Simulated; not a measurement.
# Se10Hf2S, r2SCAN: a self-consistent calculation at fixed positions

Program: an electronic-structure code (development build), plane waves with its own PAW datasets. The cell is a crystal's, with a point defect. It was generated, and needn't be a real material.

## Input

Lengths are in Å, energies in eV and positions fractional. Keys for the starting density, mixing and convergence are left out.

```yaml
crystal:
  lattice:
    - [3.732519, -0.007953, -0.07975]
    - [1.88076, -7.033818, 0.0114]
    - [0.27551, 0.097157, -13.076817]
  atoms:
    - { symbol: Se, position: [0.628834, 0.708006, 0.732279] }
    - { symbol: Se, position: [0.332305, 0.332715, 0.248764] }
    - { symbol: Se, position: [0.270999, 0.620828, 0.571617] }
    - { symbol: Se, position: [0.860974, 0.404398, 0.043468] }
    - { symbol: Se, position: [0.727626, 0.470479, 0.437269] }
    - { symbol: Se, position: [0.286698, 0.574828, 0.942563] }
    - { symbol: Hf, position: [0.259473, 0.383805, 0.759198] }
    - { symbol: Hf, position: [0.720633, 0.57108, 0.250234] }
    - { symbol: Se, position: [0.918423, 0.153554, 0.826511] }
    - { symbol: Se, position: [0.084088, 0.817514, 0.356045] }
    - { symbol: Se, position: [0.197247, 0.818392, 0.1743] }
    - { symbol: Se, position: [0.924761, 0.13584, 0.620598] }
    - { symbol: S, position: [0.569113, 0.839977, 0.528934] }
kpoints:
  mp_grid: { grid: [5, 3, 2], shift: [0.5, 0.0, 0.0] }
magnetization:
  spin_polarized: false
scf:
  occupations: { method: fermi_dirac }
  lower_state_search: "off"
hamiltonian:
  pseudopotentials: { kind: paw }
  xc: r2scan
basis:
  ecutwfc: 500
```

## Result

- Free energy: -87156.1429 eV per cell, -6704.3187 eV per atom (its zero depends on the PAW datasets)
- Energy extrapolated to zero smearing: -87156.0512 eV per cell
- Valence electrons: 218
- k-points at the start of the run: 16
- Spin: not polarised

Electrons near each atom are the smooth valence density's integral over a sphere (radii in Å: Se 1.40, Hf 1.40, S 1.32). The spheres may overlap, only waves up to 11 Å⁻¹ are summed, and the values aren't ionic charges.

| Atom | Electrons |
|---|---|
| Se 1 | 14.92 |
| Se 2 | 15.17 |
| Se 3 | 15.07 |
| Se 4 | 14.82 |
| Se 5 | 15.03 |
| Se 6 | 14.87 |
| Hf 7 | 23.77 |
| Hf 8 | 24.13 |
| Se 9 | 15.04 |
| Se 10 | 15.01 |
| Se 11 | 15.09 |
| Se 12 | 14.76 |
| S 13 | 5.22 |

Long-wave Fourier components of the smooth valence density, as its integral over the cell times exp(-iG·r), in electrons:

| h k l | d, Å | Re | Im |
|---|---|---|---|
| 0 0 1 | 13.067 | -11.3 | 1.31 |
| 0 1 0 | 7.029 | -67.4 | 9.48 |
| 0 0 2 | 6.533 | -47.7 | -1.70 |
| 0 1 -1 | 6.229 | -36.5 | -25.4 |
| 0 1 1 | 6.152 | 20.2 | -3.39 |
| 0 1 -2 | 4.821 | 1.88 | 12.7 |
| 0 1 2 | 4.750 | 9.04 | -2.50 |
| 0 0 3 | 4.356 | -1.35 | 10.4 |
| 0 1 -3 | 3.727 | 4.64 | 5.32 |
| 0 1 3 | 3.678 | -19.6 | 2.69 |
| 1 1 0 | 3.609 | 31.3 | -15.9 |
| 1 0 0 | 3.601 | 15.2 | -9.07 |
| 0 2 0 | 3.515 | -2.12 | 0.20 |
| 1 1 1 | 3.513 | -21.0 | -2.25 |

This state isn't known to be the ground state.
